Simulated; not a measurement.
# Li2S2O6F2Pb5Au5, r2SCAN: a self-consistent calculation at fixed positions

Program: an electronic-structure code (development build), plane waves with its own PAW datasets. The cell is a stack of two films. It was generated, and needn't be a real material.

## Input

Lengths are in Å, energies in eV and positions fractional. Keys for the starting density, mixing and convergence are left out.

```yaml
crystal:
  lattice:
    - [4.475775, -0.045432, -0.112919]
    - [0.057922, -5.905131, -0.07537]
    - [-0.425554, 0.222795, 17.319642]
  atoms:
    - { symbol: Li, position: [0.396468, 0.74737, 0.069996] }
    - { symbol: Li, position: [0.404748, 0.185011, 0.252218] }
    - { symbol: S, position: [0.132148, 0.242731, 0.089486] }
    - { symbol: S, position: [0.696407, 0.716706, 0.220638] }
    - { symbol: O, position: [0.155531, 0.197867, 0.179408] }
    - { symbol: O, position: [0.596821, 0.479117, 0.24826] }
    - { symbol: O, position: [0.628216, 0.763825, 0.14245] }
    - { symbol: O, position: [0.163881, 0.46999, 0.071651] }
    - { symbol: F, position: [0.818095, 0.238243, 0.085881] }
    - { symbol: F, position: [0.983181, 0.736742, 0.234539] }
    - { symbol: O, position: [0.234024, 0.056736, 0.042284] }
    - { symbol: O, position: [0.5201, 0.900112, 0.269077] }
    - { symbol: Pb, position: [0.782375, 0.582208, 0.401869] }
    - { symbol: Pb, position: [0.297255, 0.07674, 0.528803] }
    - { symbol: Pb, position: [0.790901, 0.590177, 0.654973] }
    - { symbol: Pb, position: [0.272534, 0.078687, 0.782781] }
    - { symbol: Pb, position: [0.795551, 0.553271, 0.909269] }
    - { symbol: Au, position: [0.271152, 0.8362, 0.403966] }
    - { symbol: Au, position: [0.773537, 0.351394, 0.530958] }
    - { symbol: Au, position: [0.290115, 0.838009, 0.654298] }
    - { symbol: Au, position: [0.764423, 0.325427, 0.783261] }
    - { symbol: Au, position: [0.2924, 0.8329, 0.907232] }
kpoints:
  mp_grid: { grid: [4, 3, 1], shift: [0.5, 0.0, 0.5] }
magnetization:
  spin_polarized: false
scf:
  occupations: { method: cold, width: 0.2967 }
  lower_state_search: "off"
hamiltonian:
  pseudopotentials: { kind: paw }
  xc: r2scan
basis:
  ecutwfc: 500
```

## Result

- Free energy: -132665.6644 eV per cell, -6030.2575 eV per atom (its zero depends on the PAW datasets)
- Energy extrapolated to zero smearing: -132665.6514 eV per cell
- Valence electrons: 233
- k-points at the start of the run: 6
- Spin: not polarised

Electrons near each atom are the smooth valence density's integral over a sphere (radii in Å: Li 1.40, S 1.32, O 0.95, F 0.96, Pb 1.40, Au 1.40). The spheres may overlap, only waves up to 11 Å⁻¹ are summed, and the values aren't ionic charges.

| Atom | Electrons |
|---|---|
| Li 1 | 4.21 |
| Li 2 | 4.40 |
| S 3 | 10.96 |
| S 4 | 11.06 |
| O 5 | 5.87 |
| O 6 | 5.82 |
| O 7 | 6.12 |
| O 8 | 6.08 |
| F 9 | 7.04 |
| F 10 | 7.12 |
| O 11 | 6.00 |
| O 12 | 5.86 |
| Pb 13 | 12.07 |
| Pb 14 | 12.16 |
| Pb 15 | 12.18 |
| Pb 16 | 12.18 |
| Pb 17 | 12.07 |
| Au 18 | 17.96 |
| Au 19 | 18.01 |
| Au 20 | 18.04 |
| Au 21 | 18.03 |
| Au 22 | 17.90 |

Long-wave Fourier components of the smooth valence density, as its integral over the cell times exp(-iG·r), in electrons:

| h k l | d, Å | Re | Im |
|---|---|---|---|
| 0 0 1 | 17.299 | -10.9 | 14.2 |
| 0 0 2 | 8.650 | -2.54 | -3.01 |
| 0 1 0 | 5.903 | -1.01 | 19.4 |
| 0 0 3 | 5.766 | -18.2 | -1.41 |
| 0 1 -1 | 5.630 | -12.2 | -7.38 |
| 0 1 1 | 5.545 | 13.0 | -4.77 |
| 0 1 -2 | 4.933 | 19.1 | -5.15 |
| 0 1 2 | 4.820 | -21.5 | -6.36 |
| 1 0 0 | 4.471 | -3.92 | -6.81 |
| 1 0 -1 | 4.382 | 5.06 | -9.40 |
| 0 0 4 | 4.325 | -9.33 | 6.22 |
| 1 0 1 | 4.278 | 6.82 | -5.84 |
| 0 1 -3 | 4.177 | 23.4 | 43.9 |
| 0 1 3 | 4.074 | -22.9 | 36.7 |

This state isn't known to be the ground state.
